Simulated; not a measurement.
# CuO2, a composed functional: a self-consistent calculation at fixed positions

Program: an electronic-structure code (development build), plane waves with its own PAW datasets. The cell is a known structure type with other elements put in, then strained and with its atoms displaced. It was generated, and needn't be a real material.

## Input

Lengths are in Å, energies in eV and positions fractional. Keys for the starting density, mixing and convergence are left out.

```yaml
crystal:
  lattice:
    - [0.049243, 2.351187, 2.361126]
    - [2.421151, 0.047611, 2.362757]
    - [2.412299, 2.343965, 0.056464]
  atoms:
    - { symbol: Cu, position: [0.029926, 0.977074, 0.995831], spin: 1.0 }
    - { symbol: O, position: [0.241653, 0.240661, 0.256081], spin: 0.0 }
    - { symbol: O, position: [0.713194, 0.769869, 0.713191], spin: 0.0 }
kpoints:
  mp_grid: { grid: [7, 7, 7], shift: [0, 0, 0] }
magnetization:
  spin_polarized: true
scf:
  occupations: { method: fermi_dirac }
hamiltonian:
  pseudopotentials: { kind: paw }
  xc: { exchange: pbe, correlation: pbe, exx: { coeff: 0.146 } }
basis:
  ecutwfc: 420
```

## Result

- Free energy: -7752.8313 eV per cell, -2584.2771 eV per atom (its zero depends on the PAW datasets)
- Energy extrapolated to zero smearing: -7752.8267 eV per cell
- Valence electrons: 31
- k-points at the start of the run: 172
- Spin: collinear
- Total spin moment of the cell: about 3.0 μB

Electrons near each atom are the smooth valence density's integral over a sphere (radii in Å: Cu 1.40, O 0.95). The spheres may overlap, only waves up to 11 Å⁻¹ are summed, and the values aren't ionic charges. The spin moments are the program's own, from other spheres that don't overlap.

| Atom | Electrons | Spin moment, μB |
|---|---|---|
| Cu 1 | 19.41 | 0.94 |
| O 2 | 5.56 | 1.01 |
| O 3 | 5.56 | 0.98 |

Long-wave Fourier components of the smooth valence density, as its integral over the cell times exp(-iG·r), in electrons:

| h k l | d, Å | Re | Im |
|---|---|---|---|
| 1 1 1 | 2.772 | 14.9 | -0.02 |
| 0 1 0 | 2.697 | 14.3 | 1.94 |
| 1 0 0 | 2.697 | 12.8 | -2.66 |
| 0 0 1 | 2.684 | 12.6 | 0.26 |
| 0 1 1 | 2.391 | 5.34 | 1.71 |
| 1 1 0 | 2.333 | 5.51 | -1.33 |
| 1 0 1 | 2.323 | 5.66 | -3.68 |
| 1 2 1 | 1.690 | 14.2 | 2.01 |
| 1 1 2 | 1.680 | 13.9 | 1.37 |
| 2 1 1 | 1.665 | 13.5 | -0.51 |
| 1 -1 0 | 1.653 | 13.3 | -2.39 |
| 1 0 -1 | 1.650 | 13.6 | -1.85 |
| 0 1 -1 | 1.627 | 13.4 | 0.58 |
| 1 2 2 | 1.455 | 7.60 | 1.12 |

This state isn't known to be the ground state.
